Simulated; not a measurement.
# Ag2S4Fe2, r2SCAN: a self-consistent calculation at fixed positions

Program: an electronic-structure code (development build), plane waves with its own PAW datasets. The cell matches entry 1509337 of the Crystallography Open Database, at 1.016 times its volume per atom.

## Input

Lengths are in Å, energies in eV and positions fractional. Keys for the starting density, mixing and convergence are left out.

```yaml
crystal:
  lattice:
    - [-2.84491367, 2.84491367, 5.17713972]
    - [2.84491367, -2.84491367, 5.17713972]
    - [2.84491367, 2.84491367, -5.17713972]
  atoms:
    - { symbol: Ag, position: [0.0, 0.0, 0.0] }
    - { symbol: Ag, position: [0.75, 0.25, 0.5] }
    - { symbol: S, position: [0.375, 0.415, 0.54] }
    - { symbol: S, position: [0.585, 0.125, 0.96] }
    - { symbol: S, position: [0.875, 0.835, 0.46] }
    - { symbol: S, position: [0.165, 0.625, 0.04] }
    - { symbol: Fe, position: [0.5, 0.5, 0.0] }
    - { symbol: Fe, position: [0.25, 0.75, 0.5] }
kpoints:
  mp_grid: { grid: [4, 4, 5], shift: [0.5, 0.5, 0.0] }
magnetization:
  spin_polarized: true
scf:
  occupations: { method: methfessel_paxton, width: 0.0708 }
hamiltonian:
  pseudopotentials: { kind: paw }
  xc: r2scan
basis:
  ecutwfc: 500
```

## Result

- Free energy: -27806.4627 eV per cell, -3475.8078 eV per atom (its zero depends on the PAW datasets)
- Energy extrapolated to zero smearing: -27806.4627 eV per cell
- Valence electrons: 94
- k-points at the start of the run: 40 (the crystal's symmetry wasn't imposed)
- Spin: collinear
- Total spin moment of the cell: about 0.0 μB

Electrons near each atom are the smooth valence density's integral over a sphere (radii in Å: Ag 1.40, S 1.32, Fe 1.40). The spheres may overlap, only waves up to 11 Å⁻¹ are summed, and the values aren't ionic charges. The spin moments are the program's own, from other spheres that don't overlap.

| Atom | Electrons | Spin moment, μB |
|---|---|---|
| Ag 1 | 18.05 | 0.00 |
| Ag 2 | 18.05 | 0.00 |
| S 3 | 5.47 | 0.00 |
| S 4 | 5.47 | 0.00 |
| S 5 | 5.47 | 0.00 |
| S 6 | 5.47 | 0.00 |
| Fe 7 | 15.56 | -3.44 |
| Fe 8 | 15.56 | 3.44 |

Long-wave Fourier components of the smooth valence density, as its integral over the cell times exp(-iG·r), in electrons:

| h k l | d, Å | Re | Im |
|---|---|---|---|
| 0 1 0 | 4.987 | 0.80 | -0.80 |
| 0 1 -1 | 4.987 | 0.80 | 0.80 |
| 1 0 0 | 4.987 | 0.80 | 0.80 |
| 1 0 -1 | 4.987 | 0.80 | -0.80 |
| 0 2 -1 | 3.177 | 49.5 | -11.2 |
| 1 1 0 | 3.177 | 49.5 | 11.2 |
| 1 1 -2 | 3.177 | 49.5 | 11.2 |
| 2 0 -1 | 3.177 | 49.5 | -11.2 |
| 1 2 -2 | 2.951 | 2.28 | -2.28 |
| 1 2 -1 | 2.951 | 2.28 | 2.28 |
| 2 1 -2 | 2.951 | 2.28 | 2.28 |
| 2 1 -1 | 2.951 | 2.28 | -2.28 |
| 1 -1 1 | 2.845 | 37.3 | 0.00 |
| 1 -1 -1 | 2.845 | 37.3 | 0.00 |

This state isn't known to be the ground state.
